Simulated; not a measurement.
# K2NaF6Mo, r2SCAN: a self-consistent calculation at fixed positions

Program: an electronic-structure code (development build), plane waves with its own PAW datasets. The cell matches entry 1527543 of the Crystallography Open Database, at 1.028 times its volume per atom.

## Input

Lengths are in Å, energies in eV and positions fractional. Keys for the starting density, mixing and convergence are left out.

```yaml
crystal:
  lattice:
    - [0.0, 4.28980231, 4.28980231]
    - [4.28980231, 0.0, 4.28980231]
    - [4.28980231, 4.28980231, 0.0]
  atoms:
    - { symbol: K, position: [0.25, 0.25, 0.25] }
    - { symbol: K, position: [0.75, 0.75, 0.75] }
    - { symbol: Na, position: [0.5, 0.5, 0.5] }
    - { symbol: F, position: [0.76, 0.24, 0.24] }
    - { symbol: F, position: [0.24, 0.76, 0.24] }
    - { symbol: F, position: [0.24, 0.76, 0.76] }
    - { symbol: F, position: [0.76, 0.24, 0.76] }
    - { symbol: F, position: [0.24, 0.24, 0.76] }
    - { symbol: F, position: [0.76, 0.76, 0.24] }
    - { symbol: Mo, position: [0.0, 0.0, 0.0] }
kpoints:
  mp_grid: { grid: [4, 4, 4], shift: [0.0, 0.0, 0.0] }
magnetization:
  spin_polarized: false
scf:
  occupations: { method: fermi_dirac }
  lower_state_search: "off"
hamiltonian:
  pseudopotentials: { kind: paw }
  xc: r2scan
basis:
  ecutwfc: 500
```

## Result

- Free energy: -14409.5551 eV per cell, -1440.9555 eV per atom (its zero depends on the PAW datasets)
- Energy extrapolated to zero smearing: -14409.3514 eV per cell
- Valence electrons: 83
- k-points at the start of the run: 8
- Spin: not polarised

Electrons near each atom are the smooth valence density's integral over a sphere (radii in Å: K 1.40, Na 1.40, F 0.96, Mo 1.40). The spheres may overlap, only waves up to 11 Å⁻¹ are summed, and the values aren't ionic charges.

| Atom | Electrons |
|---|---|
| K 1 | 7.78 |
| K 2 | 7.78 |
| Na 3 | 8.52 |
| F 4 | 6.74 |
| F 5 | 6.74 |
| F 6 | 6.74 |
| F 7 | 6.74 |
| F 8 | 6.74 |
| F 9 | 6.74 |
| Mo 10 | 12.75 |

Long-wave Fourier components of the smooth valence density, as its integral over the cell times exp(-iG·r), in electrons:

| h k l | d, Å | Re | Im |
|---|---|---|---|
| 0 0 1 | 4.953 | 5.41 | 0.00 |
| 0 1 0 | 4.953 | 5.41 | 0.00 |
| 1 0 0 | 4.953 | 5.41 | 0.00 |
| 1 1 1 | 4.953 | 5.41 | 0.00 |
| 0 1 1 | 4.290 | 17.4 | 0.00 |
| 1 0 1 | 4.290 | 17.4 | 0.00 |
| 1 1 0 | 4.290 | 17.4 | 0.00 |
| 0 1 -1 | 3.033 | 13.6 | 0.00 |
| 1 0 -1 | 3.033 | 13.6 | 0.00 |
| 1 1 2 | 3.033 | 13.6 | 0.00 |
| 1 -1 0 | 3.033 | 13.6 | 0.00 |
| 1 2 1 | 3.033 | 13.6 | 0.00 |
| 2 1 1 | 3.033 | 13.6 | 0.00 |
| 0 1 2 | 2.587 | -0.36 | 0.00 |

This state isn't known to be the ground state.
